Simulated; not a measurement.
# Te6Fe3Ag3, PBE: a self-consistent calculation at fixed positions

Program: an electronic-structure code (development build), plane waves with its own PAW datasets. The cell is a crystal's, with a point defect. It was generated, and needn't be a real material.

## Input

Lengths are in Å, energies in eV and positions fractional. Keys for the starting density, mixing and convergence are left out.

```yaml
crystal:
  lattice:
    - [3.97283, 6.604726, -0.016691]
    - [-3.770847, 6.488111, -0.092933]
    - [0.057081, -0.047385, 5.599084]
  atoms:
    - { symbol: Te, position: [0.951572, 0.065483, 0.921346] }
    - { symbol: Fe, position: [0.49863, 0.509238, 0.481754] }
    - { symbol: Fe, position: [0.989907, 0.513417, 0.475585] }
    - { symbol: Fe, position: [0.551561, 0.006965, 0.466344] }
    - { symbol: Te, position: [0.164558, 0.666421, 0.708931] }
    - { symbol: Te, position: [0.142624, 0.173518, 0.719536] }
    - { symbol: Ag, position: [0.630755, 0.137481, 0.785452] }
    - { symbol: Te, position: [0.810245, 0.340592, 0.275159] }
    - { symbol: Te, position: [0.330994, 0.822744, 0.228023] }
    - { symbol: Te, position: [0.852909, 0.856041, 0.256456] }
    - { symbol: Ag, position: [0.308524, 0.345695, 0.271262] }
    - { symbol: Ag, position: [0.589748, 0.667122, 0.731184] }
kpoints:
  mp_grid: { grid: [3, 3, 3], shift: [0.0, 0.5, 0.0] }
magnetization:
  spin_polarized: false
scf:
  occupations: { method: fermi_dirac }
  lower_state_search: "off"
hamiltonian:
  pseudopotentials: { kind: paw }
  xc: pbe
basis:
  ecutwfc: 420
```

## Result

- Free energy: -78080.7602 eV per cell, -6506.7300 eV per atom (its zero depends on the PAW datasets)
- Energy extrapolated to zero smearing: -78080.4836 eV per cell
- Valence electrons: 201
- k-points at the start of the run: 14
- Spin: not polarised

Electrons near each atom are the smooth valence density's integral over a sphere (radii in Å: Te 1.40, Fe 1.40, Ag 1.40). The spheres may overlap, only waves up to 11 Å⁻¹ are summed, and the values aren't ionic charges.

| Atom | Electrons |
|---|---|
| Te 1 | 14.65 |
| Fe 2 | 16.14 |
| Fe 3 | 15.76 |
| Fe 4 | 15.75 |
| Te 5 | 14.16 |
| Te 6 | 14.35 |
| Ag 7 | 18.30 |
| Te 8 | 14.26 |
| Te 9 | 14.04 |
| Te 10 | 14.22 |
| Ag 11 | 18.06 |
| Ag 12 | 18.14 |

Long-wave Fourier components of the smooth valence density, as the integral over the cell of the density times exp(-iG·r), in electrons:

| h k l | d, Å | Re | Im |
|---|---|---|---|
| 1 0 0 | 6.753 | -10.6 | 4.44 |
| 0 1 0 | 6.574 | -2.39 | -4.98 |
| 1 1 0 | 6.543 | 5.23 | 7.58 |
| 0 0 1 | 5.598 | -38.1 | 1.93 |
| 1 0 1 | 4.329 | 13.1 | -0.10 |
| 0 1 -1 | 4.318 | 30.7 | -16.0 |
| 1 0 -1 | 4.291 | 22.4 | 4.97 |
| 1 1 -1 | 4.290 | 16.2 | -11.6 |
| 1 1 1 | 4.218 | 30.6 | 5.81 |
| 0 1 1 | 4.208 | 27.4 | 4.13 |
| 1 -1 0 | 3.870 | -2.55 | 20.3 |
| 2 1 0 | 3.851 | -4.52 | 4.02 |
| 1 2 0 | 3.751 | 4.79 | 18.9 |
| 2 0 0 | 3.377 | 14.3 | -9.94 |

This state isn't known to be the ground state. Spin polarisation was switched off, and a magnetic state may lie much lower.
